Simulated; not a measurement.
# O4Gd2H2, PBE +U: a self-consistent calculation at fixed positions

Program: an electronic-structure code (development build), plane waves with its own PAW datasets. The cell is a known structure type with other elements put in, at an estimated volume. It was generated, and needn't be a real material.

## Input

Lengths are in Å, energies in eV and positions fractional. Keys for the starting density, mixing and convergence are left out.

```yaml
crystal:
  lattice:
    - [6.10353536, 0.0, 0.0]
    - [0.0, 3.72242844, 0.0]
    - [-1.46744759, 0.0, 4.19036279]
  atoms:
    - { symbol: O, position: [0.571, 0.75, 0.755] }
    - { symbol: O, position: [0.429, 0.25, 0.245] }
    - { symbol: Gd, position: [0.1918, 0.75, 0.331], spin: 7.0 }
    - { symbol: Gd, position: [0.8082, 0.25, 0.669], spin: -7.0 }
    - { symbol: O, position: [0.058, 0.75, 0.771] }
    - { symbol: O, position: [0.942, 0.25, 0.229] }
    - { symbol: H, position: [0.582, 0.75, 0.988] }
    - { symbol: H, position: [0.418, 0.25, 0.012] }
kpoints:
  mp_grid: { grid: [3, 5, 4], shift: [0.5, 0.0, 0.0] }
magnetization:
  spin_polarized: true
scf:
  occupations: { method: fermi_dirac }
hamiltonian:
  pseudopotentials: { kind: paw }
  xc: pbe
  hubbard:
    projectors: all-electron-ortho-atomic
    sites: [{ species: Gd, l: f, u: 4.36, j: 0.58 }]
basis:
  ecutwfc: 420
```

## Result

- Free energy: -20976.2177 eV per cell, -2622.0272 eV per atom (its zero depends on the PAW datasets)
- Energy extrapolated to zero smearing: -20976.2177 eV per cell
- Valence electrons: 62
- k-points at the start of the run: 21
- Spin: collinear
- Total spin moment of the cell: about 0.0 μB

Electrons near each atom are the smooth valence density's integral over a sphere (radii in Å: O 0.95, Gd 1.40, H 0.66). The spheres may overlap, only waves up to 11 Å⁻¹ are summed, and the values aren't ionic charges. The spin moments are the program's own, from other spheres that don't overlap.

| Atom | Electrons | Spin moment, μB |
|---|---|---|
| O 1 | 5.82 | 0.00 |
| O 2 | 5.82 | 0.00 |
| Gd 3 | 15.73 | 6.86 |
| Gd 4 | 15.73 | -6.86 |
| O 5 | 5.69 | 0.00 |
| O 6 | 5.69 | 0.00 |
| H 7 | 0.94 | 0.00 |
| H 8 | 0.94 | 0.00 |

Long-wave Fourier components of the smooth valence density, as its integral over the cell times exp(-iG·r), in electrons:

| h k l | d, Å | Re | Im |
|---|---|---|---|
| 1 0 0 | 5.761 | 9.84 | 0.00 |
| 0 0 1 | 4.190 | -9.60 | 0.00 |
| 1 0 -1 | 4.093 | 17.3 | 0.00 |
| 1 1 0 | 3.127 | 19.1 | 0.00 |
| 1 -1 0 | 3.127 | -19.1 | 0.00 |
| 1 0 1 | 2.956 | -21.2 | 0.00 |
| 2 0 0 | 2.880 | -2.29 | 0.00 |
| 2 0 -1 | 2.855 | 7.61 | 0.00 |
| 0 1 1 | 2.783 | -0.42 | 0.00 |
| 0 1 -1 | 2.783 | 0.42 | 0.00 |
| 1 1 -1 | 2.754 | -14.9 | 0.00 |
| 1 -1 -1 | 2.754 | 14.9 | 0.00 |
| 1 1 1 | 2.315 | -2.60 | 0.00 |
| 1 -1 1 | 2.315 | 2.60 | 0.00 |

This state isn't known to be the ground state.
